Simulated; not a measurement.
# Au4In6Rb, PBE: a self-consistent calculation at fixed positions

Program: an electronic-structure code (development build), plane waves with its own PAW datasets. The cell is strained, with displaced atoms. It was generated, and needn't be a real material.

## Input

Lengths are in Å, energies in eV and positions fractional. Keys for the starting density, mixing and convergence are left out.

```yaml
crystal:
  lattice:
    - [8.017436, -0.18101, 0.121538]
    - [-4.165477, 7.279632, -0.037486]
    - [0.067483, 0.014928, 4.417696]
  atoms:
    - { symbol: Au, position: [0.379145, 0.685843, 0.055062] }
    - { symbol: Au, position: [0.86209, 0.253728, 0.567303] }
    - { symbol: Au, position: [0.412217, 0.217959, 0.607096] }
    - { symbol: Au, position: [0.780072, 0.525482, 0.570381] }
    - { symbol: In, position: [0.168875, 0.767187, 0.531164] }
    - { symbol: In, position: [0.618568, 0.816339, 0.527103] }
    - { symbol: In, position: [0.197288, 0.410385, 0.47456] }
    - { symbol: In, position: [0.5306, 0.50897, 0.9995] }
    - { symbol: In, position: [0.888674, 0.459155, 0.972095] }
    - { symbol: In, position: [0.568545, 0.063617, 0.937252] }
    - { symbol: Rb, position: [0.986748, 0.989227, 0.968073] }
kpoints:
  mp_grid: { grid: [3, 3, 4], shift: [0.5, 0.5, 0.0] }
magnetization:
  spin_polarized: false
scf:
  occupations: { method: fermi_dirac }
  lower_state_search: "off"
hamiltonian:
  pseudopotentials: { kind: paw }
  xc: pbe
basis:
  ecutwfc: 420
```

## Result

- Free energy: -89448.1400 eV per cell, -8131.6491 eV per atom (its zero depends on the PAW datasets)
- Energy extrapolated to zero smearing: -89448.0839 eV per cell
- Valence electrons: 163
- k-points at the start of the run: 19
- Spin: not polarised

Electrons near each atom are the smooth valence density's integral over a sphere (radii in Å: Au 1.40, In 1.40, Rb 1.40). The spheres may overlap, only waves up to 11 Å⁻¹ are summed, and the values aren't ionic charges.

| Atom | Electrons |
|---|---|
| Au 1 | 18.13 |
| Au 2 | 18.25 |
| Au 3 | 17.86 |
| Au 4 | 18.29 |
| In 5 | 11.46 |
| In 6 | 11.54 |
| In 7 | 11.72 |
| In 8 | 11.73 |
| In 9 | 12.06 |
| In 10 | 11.59 |
| Rb 11 | 7.52 |

Long-wave Fourier components of the smooth valence density, as its integral over the cell times exp(-iG·r), in electrons:

| h k l | d, Å | Re | Im |
|---|---|---|---|
| 0 1 0 | 7.184 | -29.2 | -6.00 |
| 1 -1 0 | 7.132 | -20.0 | 3.01 |
| 1 0 0 | 6.867 | -17.3 | 11.0 |
| 0 0 1 | 4.416 | -19.5 | 25.7 |
| 1 -2 0 | 4.193 | 11.3 | 4.50 |
| 1 1 0 | 4.032 | 4.77 | -14.7 |
| 2 -1 0 | 4.004 | -4.68 | -11.7 |
| 1 -1 1 | 3.795 | 18.5 | 5.43 |
| 0 1 1 | 3.775 | 19.0 | 18.8 |
| 1 0 1 | 3.766 | -28.1 | -4.60 |
| 0 1 -1 | 3.749 | -11.7 | 14.2 |
| 1 -1 -1 | 3.716 | -14.3 | 15.2 |
| 1 0 -1 | 3.665 | -3.57 | -3.08 |
| 0 2 0 | 3.592 | -5.69 | -4.76 |

This state isn't known to be the ground state.
